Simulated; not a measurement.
# Mn2Ir4S8, a composed functional: a self-consistent calculation at fixed positions

Program: an electronic-structure code (development build), plane waves with its own PAW datasets. The cell is a known structure type with other elements put in, at an estimated volume. It was generated, and needn't be a real material.

## Input

Lengths are in Å, energies in eV and positions fractional. Keys for the starting density, mixing and convergence are left out.

```yaml
crystal:
  lattice:
    - [0.0, 5.083523, 5.083523]
    - [5.083523, 0.0, 5.083523]
    - [5.083523, 5.083523, 0.0]
  atoms:
    - { symbol: Mn, position: [0.0, 0.0, 0.0] }
    - { symbol: Mn, position: [0.25, 0.25, 0.25] }
    - { symbol: Ir, position: [0.625, 0.625, 0.625] }
    - { symbol: Ir, position: [0.125, 0.625, 0.625] }
    - { symbol: Ir, position: [0.625, 0.625, 0.125] }
    - { symbol: Ir, position: [0.625, 0.125, 0.625] }
    - { symbol: S, position: [0.384, 0.384, 0.384] }
    - { symbol: S, position: [0.402, 0.866, 0.866] }
    - { symbol: S, position: [0.384, 0.384, 0.848] }
    - { symbol: S, position: [0.866, 0.402, 0.866] }
    - { symbol: S, position: [0.848, 0.384, 0.384] }
    - { symbol: S, position: [0.866, 0.866, 0.866] }
    - { symbol: S, position: [0.384, 0.848, 0.384] }
    - { symbol: S, position: [0.866, 0.866, 0.402] }
kpoints:
  mp_grid: { grid: [3, 3, 3], shift: [0.0, 0.0, 0.0] }
magnetization:
  spin_polarized: false
scf:
  occupations: { method: gaussian, width: 0.0838 }
  lower_state_search: "off"
hamiltonian:
  pseudopotentials: { kind: paw }
  xc: { exchange: r2scan, correlation: pbe }
basis:
  ecutwfc: 500
```

## Result

- Free energy: -62844.3588 eV per cell, -4488.8828 eV per atom (its zero depends on the PAW datasets)
- Energy extrapolated to zero smearing: -62844.3271 eV per cell
- Valence electrons: 146
- k-points at the start of the run: 4
- Spin: not polarised

Electrons near each atom are the smooth valence density's integral over a sphere (radii in Å: Mn 1.40, Ir 1.40, S 1.32). The spheres may overlap, only waves up to 11 Å⁻¹ are summed, and the values aren't ionic charges.

| Atom | Electrons |
|---|---|
| Mn 1 | 14.36 |
| Mn 2 | 14.36 |
| Ir 3 | 15.99 |
| Ir 4 | 15.99 |
| Ir 5 | 15.99 |
| Ir 6 | 15.99 |
| S 7 | 5.49 |
| S 8 | 5.49 |
| S 9 | 5.49 |
| S 10 | 5.49 |
| S 11 | 5.49 |
| S 12 | 5.49 |
| S 13 | 5.49 |
| S 14 | 5.49 |

Long-wave Fourier components of the smooth valence density, as its integral over the cell times exp(-iG·r), in electrons:

| h k l | d, Å | Re | Im |
|---|---|---|---|
| 0 0 1 | 5.870 | -9.57 | 9.57 |
| 0 1 0 | 5.870 | -9.57 | 9.57 |
| 1 0 0 | 5.870 | -9.57 | 9.57 |
| 1 1 1 | 5.870 | -9.57 | -9.57 |
| 0 1 -1 | 3.595 | 23.1 | 0.00 |
| 1 0 -1 | 3.595 | 23.1 | 0.00 |
| 1 1 2 | 3.595 | 23.1 | 0.00 |
| 1 2 1 | 3.595 | 23.1 | 0.00 |
| 1 -1 0 | 3.595 | 23.1 | 0.00 |
| 2 1 1 | 3.595 | 23.1 | 0.00 |
| 0 1 2 | 3.066 | 24.5 | 24.5 |
| 0 2 1 | 3.066 | 24.5 | 24.5 |
| 1 0 2 | 3.066 | 24.5 | 24.5 |
| 1 1 -1 | 3.066 | 24.5 | -24.5 |

This state isn't known to be the ground state.
